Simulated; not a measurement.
# NdIn5Co, PBE: a self-consistent calculation at fixed positions

Program: an electronic-structure code (development build), plane waves with its own PAW datasets. The cell is a known structure type with other elements put in, then strained and with its atoms displaced. It was generated, and needn't be a real material.

## Input

Lengths are in Å, energies in eV and positions fractional. Keys for the starting density, mixing and convergence are left out.

```yaml
crystal:
  lattice:
    - [4.505454, -0.151565, -0.02795]
    - [-0.151565, 4.587622, -0.044537]
    - [-0.04557, -0.072614, 7.402883]
  atoms:
    - { symbol: Nd, position: [0.011121, 0.000256, 0.987038] }
    - { symbol: In, position: [0.49567, 0.505966, 0.011346] }
    - { symbol: In, position: [0.509716, 0.024735, 0.325175] }
    - { symbol: In, position: [0.907779, 0.500857, 0.302876] }
    - { symbol: In, position: [0.452331, 0.996587, 0.713371] }
    - { symbol: In, position: [0.001295, 0.460769, 0.695056] }
    - { symbol: Co, position: [0.024226, 0.022894, 0.489692] }
kpoints:
  mp_grid: { grid: [4, 4, 3], shift: [0.0, 0.5, 0.5] }
magnetization:
  spin_polarized: false
scf:
  occupations: { method: fermi_dirac }
  lower_state_search: "off"
hamiltonian:
  pseudopotentials: { kind: paw }
  xc: pbe
basis:
  ecutwfc: 420
```

## Result

- Free energy: -40445.5371 eV per cell, -5777.9339 eV per atom (its zero depends on the PAW datasets)
- Energy extrapolated to zero smearing: -40445.2408 eV per cell
- Valence electrons: 96
- k-points at the start of the run: 24
- Spin: not polarised

Electrons near each atom are the smooth valence density's integral over a sphere (radii in Å: Nd 1.40, In 1.40, Co 1.39). The spheres may overlap, only waves up to 11 Å⁻¹ are summed, and the values aren't ionic charges.

| Atom | Electrons |
|---|---|
| Nd 1 | 11.69 |
| In 2 | 11.58 |
| In 3 | 11.65 |
| In 4 | 11.60 |
| In 5 | 11.65 |
| In 6 | 11.59 |
| Co 7 | 16.74 |

Long-wave Fourier components of the smooth valence density, as its integral over the cell times exp(-iG·r), in electrons:

| h k l | d, Å | Re | Im |
|---|---|---|---|
| 0 0 1 | 7.401 | -8.09 | 0.04 |
| 0 1 0 | 4.579 | 14.7 | -5.50 |
| 1 0 0 | 4.498 | 13.2 | -0.21 |
| 0 1 -1 | 3.930 | -15.4 | 2.09 |
| 1 0 -1 | 3.867 | -21.8 | -1.39 |
| 0 1 1 | 3.860 | -14.2 | 5.31 |
| 1 0 1 | 3.821 | -6.25 | 1.50 |
| 0 0 2 | 3.701 | 3.77 | 5.01 |
| 1 -1 0 | 3.322 | -2.09 | -5.58 |
| 1 1 0 | 3.107 | -2.34 | -11.2 |
| 1 -1 1 | 3.036 | 6.81 | -0.48 |
| 1 -1 -1 | 3.025 | 15.4 | 3.79 |
| 0 1 -2 | 2.907 | 11.3 | -5.96 |
| 1 1 -1 | 2.888 | 9.44 | 6.85 |

This state isn't known to be the ground state.
